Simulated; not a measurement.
# LaOs2, PBE: a self-consistent calculation at fixed positions

Program: an electronic-structure code (development build), plane waves with its own PAW datasets. The cell is a known structure type with other elements put in, then strained and with its atoms displaced. It was generated, and needn't be a real material.

## Input

Lengths are in Å, energies in eV and positions fractional. Keys for the starting density, mixing and convergence are left out.

```yaml
crystal:
  lattice:
    - [2.316234, 4.033693, 0.08698]
    - [-2.344454, 4.049986, 0.165452]
    - [-0.068973, 0.128099, 3.732625]
  atoms:
    - { symbol: La, position: [0.982743, 0.000308, 0.986963] }
    - { symbol: Os, position: [0.323759, 0.372647, 0.479097] }
    - { symbol: Os, position: [0.626846, 0.690295, 0.518115] }
kpoints:
  mp_grid: { grid: [5, 5, 5], shift: [0.5, 0.5, 0.5] }
magnetization:
  spin_polarized: false
scf:
  occupations: { method: fermi_dirac }
  lower_state_search: "off"
hamiltonian:
  pseudopotentials: { kind: paw }
  xc: pbe
basis:
  ecutwfc: 420
```

## Result

- Free energy: -29017.6050 eV per cell, -9672.5350 eV per atom (its zero depends on the PAW datasets)
- Energy extrapolated to zero smearing: -29017.5321 eV per cell
- Valence electrons: 43
- k-points at the start of the run: 63
- Spin: not polarised

Electrons near each atom are the smooth valence density's integral over a sphere (radii in Å: La 1.40, Os 1.40). The spheres may overlap, only waves up to 11 Å⁻¹ are summed, and the values aren't ionic charges.

| Atom | Electrons |
|---|---|
| La 1 | 8.26 |
| Os 2 | 14.68 |
| Os 3 | 14.68 |

Long-wave Fourier components of the smooth valence density, as its integral over the cell times exp(-iG·r), in electrons:

| h k l | d, Å | Re | Im |
|---|---|---|---|
| 0 1 0 | 4.044 | -6.25 | 2.47 |
| 1 1 0 | 4.035 | -2.51 | 1.02 |
| 1 0 0 | 4.025 | -7.25 | -1.43 |
| 0 0 1 | 3.725 | -16.2 | 0.27 |
| 1 1 1 | 2.831 | 11.7 | 0.40 |
| 0 1 1 | 2.830 | 10.9 | -1.11 |
| 1 0 1 | 2.737 | 11.0 | 1.91 |
| 1 0 -1 | 2.731 | 14.2 | 1.70 |
| 0 1 -1 | 2.658 | 13.0 | -2.33 |
| 1 1 -1 | 2.652 | 7.07 | -0.13 |
| 1 2 0 | 2.335 | 14.9 | -2.86 |
| 1 -1 0 | 2.329 | 14.4 | 4.74 |
| 2 1 0 | 2.324 | 14.9 | 1.92 |
| 1 2 1 | 2.048 | -8.77 | 2.73 |

This state isn't known to be the ground state.
